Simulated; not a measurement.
# S, PBE: a self-consistent calculation at fixed positions

Program: an electronic-structure code (development build), plane waves with its own PAW datasets. The system is an isolated atom, molecule or cluster in a periodic box.

## Input

Lengths are in Å, energies in eV and positions fractional. Keys for the starting density, mixing and convergence are left out.

```yaml
crystal:
  lattice:
    - [8.862366, 0.0, 0.0]
    - [0.0, 8.76121, 0.0]
    - [0.0, 0.0, 9.963314]
  atoms:
    - { symbol: S, position: [0.729541, 0.428189, 0.984431] }
kpoints:
  mp_grid: { grid: [1, 1, 1], shift: [0.0, 0.0, 0.0] }
magnetization:
  spin_polarized: false
scf:
  occupations: { method: fermi_dirac }
  lower_state_search: "off"
hamiltonian:
  pseudopotentials: { kind: paw }
  xc: pbe
basis:
  ecutwfc: 420
```

## Result

- Free energy: -898.3497 eV per cell, -898.3497 eV per atom (its zero depends on the PAW datasets)
- Energy extrapolated to zero smearing: -898.1588 eV per cell
- Valence electrons: 6
- k-points at the start of the run: 1
- Spin: not polarised

Electrons near each atom are the smooth valence density's integral over a sphere (radii in Å: S 1.32). The spheres may overlap, only waves up to 11 Å⁻¹ are summed, and the values aren't ionic charges.

| Atom | Electrons |
|---|---|
| S 1 | 4.69 |

Long-wave Fourier components of the smooth valence density, as its integral over the cell times exp(-iG·r), in electrons:

| h k l | d, Å | Re | Im |
|---|---|---|---|
| 0 0 1 | 9.963 | 5.49 | 0.54 |
| 1 0 0 | 8.862 | -0.69 | 5.35 |
| 0 1 0 | 8.761 | -4.85 | -2.35 |
| 1 0 1 | 6.622 | -1.12 | 4.84 |
| 1 0 -1 | 6.622 | -0.15 | 4.97 |
| 0 1 1 | 6.579 | -4.23 | -2.59 |
| 0 1 -1 | 6.579 | -4.65 | -1.71 |
| 1 1 0 | 6.231 | 2.66 | -4.06 |
| 1 -1 0 | 6.231 | -1.54 | -4.60 |
| 1 1 1 | 5.283 | 2.80 | -3.48 |
| 1 1 -1 | 5.283 | 2.07 | -3.96 |
| 1 -1 1 | 5.283 | -1.00 | -4.36 |
| 1 -1 -1 | 5.283 | -1.83 | -4.08 |
| 0 0 2 | 4.982 | 4.23 | 0.84 |

This state isn't known to be the ground state.
